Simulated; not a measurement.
# S8CuFeCr4, r2SCAN: a self-consistent calculation at fixed positions

Program: an electronic-structure code (development build), plane waves with its own PAW datasets. The cell is strained, with displaced atoms. It was generated, and needn't be a real material.

## Input

Lengths are in Å, energies in eV and positions fractional. Keys for the starting density, mixing and convergence are left out.

```yaml
crystal:
  lattice:
    - [0.081329, 5.030008, 5.059607]
    - [5.112595, 0.062231, 5.078704]
    - [5.085808, 5.022318, 0.089018]
  atoms:
    - { symbol: S, position: [0.592219, 0.610134, 0.655392] }
    - { symbol: S, position: [0.158526, 0.605131, 0.628697] }
    - { symbol: S, position: [0.617485, 0.583873, 0.162012] }
    - { symbol: S, position: [0.663467, 0.140272, 0.58931] }
    - { symbol: S, position: [0.13119, 0.136913, 0.121245] }
    - { symbol: S, position: [0.612582, 0.117009, 0.159564] }
    - { symbol: S, position: [0.142072, 0.157697, 0.563817] }
    - { symbol: S, position: [0.138848, 0.60041, 0.099897] }
    - { symbol: Cu, position: [0.758563, 0.758614, 0.755828] }
    - { symbol: Fe, position: [0.98612, 0.00542, 0.978831] }
    - { symbol: Cr, position: [0.348958, 0.386525, 0.403982] }
    - { symbol: Cr, position: [0.907325, 0.387192, 0.36631] }
    - { symbol: Cr, position: [0.385377, 0.376318, 0.887981] }
    - { symbol: Cr, position: [0.391492, 0.86756, 0.38379] }
kpoints:
  mp_grid: { grid: [3, 3, 3], shift: [0.0, 0.0, 0.5] }
magnetization:
  spin_polarized: false
scf:
  occupations: { method: fermi_dirac }
  lower_state_search: "off"
hamiltonian:
  pseudopotentials: { kind: paw }
  xc: r2scan
basis:
  ecutwfc: 500
```

## Result

- Free energy: -31896.4717 eV per cell, -2278.3194 eV per atom (its zero depends on the PAW datasets)
- Energy extrapolated to zero smearing: -31896.1440 eV per cell
- Valence electrons: 139
- k-points at the start of the run: 14
- Spin: not polarised

Electrons near each atom are the smooth valence density's integral over a sphere (radii in Å: S 1.32, Cu 1.40, Fe 1.40, Cr 1.40). The spheres may overlap, only waves up to 11 Å⁻¹ are summed, and the values aren't ionic charges.

| Atom | Electrons |
|---|---|
| S 1 | 5.44 |
| S 2 | 5.45 |
| S 3 | 5.35 |
| S 4 | 5.33 |
| S 5 | 5.27 |
| S 6 | 5.44 |
| S 7 | 5.62 |
| S 8 | 5.53 |
| Cu 9 | 18.62 |
| Fe 10 | 15.54 |
| Cr 11 | 13.46 |
| Cr 12 | 13.52 |
| Cr 13 | 13.52 |
| Cr 14 | 13.24 |

Long-wave Fourier components of the smooth valence density, as the integral over the cell of the density times exp(-iG·r), in electrons:

| h k l | d, Å | Re | Im |
|---|---|---|---|
| 1 1 1 | 5.893 | -4.01 | 7.65 |
| 0 1 0 | 5.796 | -6.92 | -1.93 |
| 1 0 0 | 5.768 | -2.17 | -2.18 |
| 0 0 1 | 5.756 | -5.23 | 0.63 |
| 0 1 1 | 5.057 | -4.85 | 2.39 |
| 1 1 0 | 5.023 | -5.42 | 3.32 |
| 1 0 1 | 4.995 | -3.28 | 4.24 |
| 1 2 1 | 3.603 | 27.4 | -3.72 |
| 1 1 2 | 3.573 | 27.4 | 2.55 |
| 2 1 1 | 3.567 | 27.7 | -0.56 |
| 1 -1 0 | 3.535 | 27.8 | 8.64 |
| 1 0 -1 | 3.527 | 27.5 | 3.77 |
| 0 1 -1 | 3.518 | 28.3 | -0.99 |
| 1 2 2 | 3.075 | 29.4 | 25.6 |

This state isn't known to be the ground state. Spin polarisation was switched off, and a magnetic state may lie much lower.
